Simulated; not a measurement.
# YbBr3, r2SCAN: a self-consistent calculation at fixed positions

Program: an electronic-structure code (development build), plane waves with its own PAW datasets. The system is an isolated atom, molecule or cluster in a periodic box.

## Input

Lengths are in Å, energies in eV and positions fractional. Keys for the starting density, mixing and convergence are left out.

```yaml
crystal:
  lattice:
    - [16.176366, 0.0, 0.0]
    - [0.0, 13.075799, 0.0]
    - [0.0, 0.0, 15.740551]
  atoms:
    - { symbol: Yb, position: [0.491612963, 0.550283012, 0.477076013], spin: 1 }
    - { symbol: Br, position: [0.524236884, 0.449716988, 0.626416555] }
    - { symbol: Br, position: [0.363518551, 0.45646097, 0.408162139] }
    - { symbol: Br, position: [0.636481449, 0.496146783, 0.373583445] }
kpoints:
  mp_grid: { grid: [1, 1, 1], shift: [0.0, 0.0, 0.0] }
magnetization:
  spin_polarized: true
scf:
  occupations: { method: fermi_dirac }
hamiltonian:
  pseudopotentials: { kind: paw }
  xc: r2scan
total_charge: 1
basis:
  ecutwfc: 500
```

## Result

- Free energy: -22181.0525 eV per cell, -5545.2631 eV per atom (its zero depends on the PAW datasets)
- Energy extrapolated to zero smearing: -22180.9377 eV per cell
- Valence electrons: 44
- k-points at the start of the run: 1
- Spin: collinear
- Total spin moment of the cell: about 2.0 μB

Electrons near each atom are the smooth valence density's integral over a sphere (radii in Å: Yb 1.40, Br 1.40). The spheres may overlap, only waves up to 11 Å⁻¹ are summed, and the values aren't ionic charges. The spin moments are the program's own, from other spheres that don't overlap.

| Atom | Electrons | Spin moment, μB |
|---|---|---|
| Yb 1 | 21.79 | 0.56 |
| Br 2 | 5.91 | 0.34 |
| Br 3 | 5.96 | 0.26 |
| Br 4 | 5.83 | 0.49 |

Long-wave Fourier components of the smooth valence density, as its integral over the cell times exp(-iG·r), in electrons:

| h k l | d, Å | Re | Im |
|---|---|---|---|
| 1 0 0 | 16.176 | -38.3 | -0.20 |
| 0 0 1 | 15.741 | -37.6 | -6.94 |
| 0 1 0 | 13.076 | -40.9 | 2.83 |
| 1 0 1 | 11.281 | 33.2 | 5.17 |
| 1 0 -1 | 11.281 | 33.4 | -2.85 |
| 1 1 0 | 10.169 | 35.0 | -3.45 |
| 1 -1 0 | 10.169 | 36.2 | 3.56 |
| 0 1 1 | 10.058 | 36.4 | 2.94 |
| 0 1 -1 | 10.058 | 33.7 | -10.3 |
| 1 1 1 | 8.542 | -32.3 | 0.10 |
| 1 1 -1 | 8.542 | -28.9 | 6.35 |
| 1 -1 1 | 8.542 | -29.9 | -9.85 |
| 1 -1 -1 | 8.542 | -33.0 | -0.54 |
| 2 0 0 | 8.088 | 25.9 | 0.47 |

This state isn't known to be the ground state.
